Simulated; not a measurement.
# Tl2Sn2, PBE: a self-consistent calculation at fixed positions

Program: an electronic-structure code (development build), plane waves with its own PAW datasets. The cell matches entry 1539744 of the Crystallography Open Database, at 1.036 times its volume per atom.

## Input

Lengths are in Å, energies in eV and positions fractional. Keys for the starting density, mixing and convergence are left out.

```yaml
crystal:
  lattice:
    - [5.173244, 0.0, 0.0]
    - [0.0, 5.173244, 0.0]
    - [0.0, 0.0, 4.427414]
  atoms:
    - { symbol: Tl, position: [0.5, 0.5, 0.0] }
    - { symbol: Sn, position: [0.0, 0.5, 0.5] }
    - { symbol: Sn, position: [0.5, 0.0, 0.5] }
    - { symbol: Tl, position: [0.0, 0.0, 0.0] }
kpoints:
  mp_grid: { grid: [4, 4, 4], shift: [0.5, 0.5, 0.0] }
magnetization:
  spin_polarized: false
scf:
  occupations: { method: fermi_dirac }
  lower_state_search: "off"
hamiltonian:
  pseudopotentials: { kind: paw }
  xc: pbe
basis:
  ecutwfc: 420
```

## Result

- Free energy: -34936.3879 eV per cell, -8734.0970 eV per atom (its zero depends on the PAW datasets)
- Energy extrapolated to zero smearing: -34936.3354 eV per cell
- Valence electrons: 54
- k-points at the start of the run: 9
- Spin: not polarised

Electrons near each atom are the smooth valence density's integral over a sphere (radii in Å: Tl 1.40, Sn 1.40). The spheres may overlap, only waves up to 11 Å⁻¹ are summed, and the values aren't ionic charges.

| Atom | Electrons |
|---|---|
| Tl 1 | 11.24 |
| Sn 2 | 12.06 |
| Sn 3 | 12.06 |
| Tl 4 | 11.24 |

Long-wave Fourier components of the smooth valence density, as its integral over the cell times exp(-iG·r), in electrons:

| h k l | d, Å | Re | Im |
|---|---|---|---|
| 0 0 1 | 4.427 | -2.17 | 0.00 |
| 1 1 0 | 3.658 | -2.25 | 0.00 |
| 1 -1 0 | 3.658 | -2.25 | 0.00 |
| 1 1 1 | 2.820 | 28.2 | 0.00 |
| 1 1 -1 | 2.820 | 28.2 | 0.00 |
| 1 -1 1 | 2.820 | 28.2 | 0.00 |
| 1 -1 -1 | 2.820 | 28.2 | 0.00 |
| 0 2 0 | 2.587 | 25.6 | 0.00 |
| 2 0 0 | 2.587 | 25.6 | 0.00 |
| 0 2 1 | 2.233 | -2.72 | 0.00 |
| 0 2 -1 | 2.233 | -2.72 | 0.00 |
| 2 0 1 | 2.233 | -2.72 | 0.00 |
| 2 0 -1 | 2.233 | -2.72 | 0.00 |
| 0 0 2 | 2.214 | 20.9 | 0.00 |

This state isn't known to be the ground state.
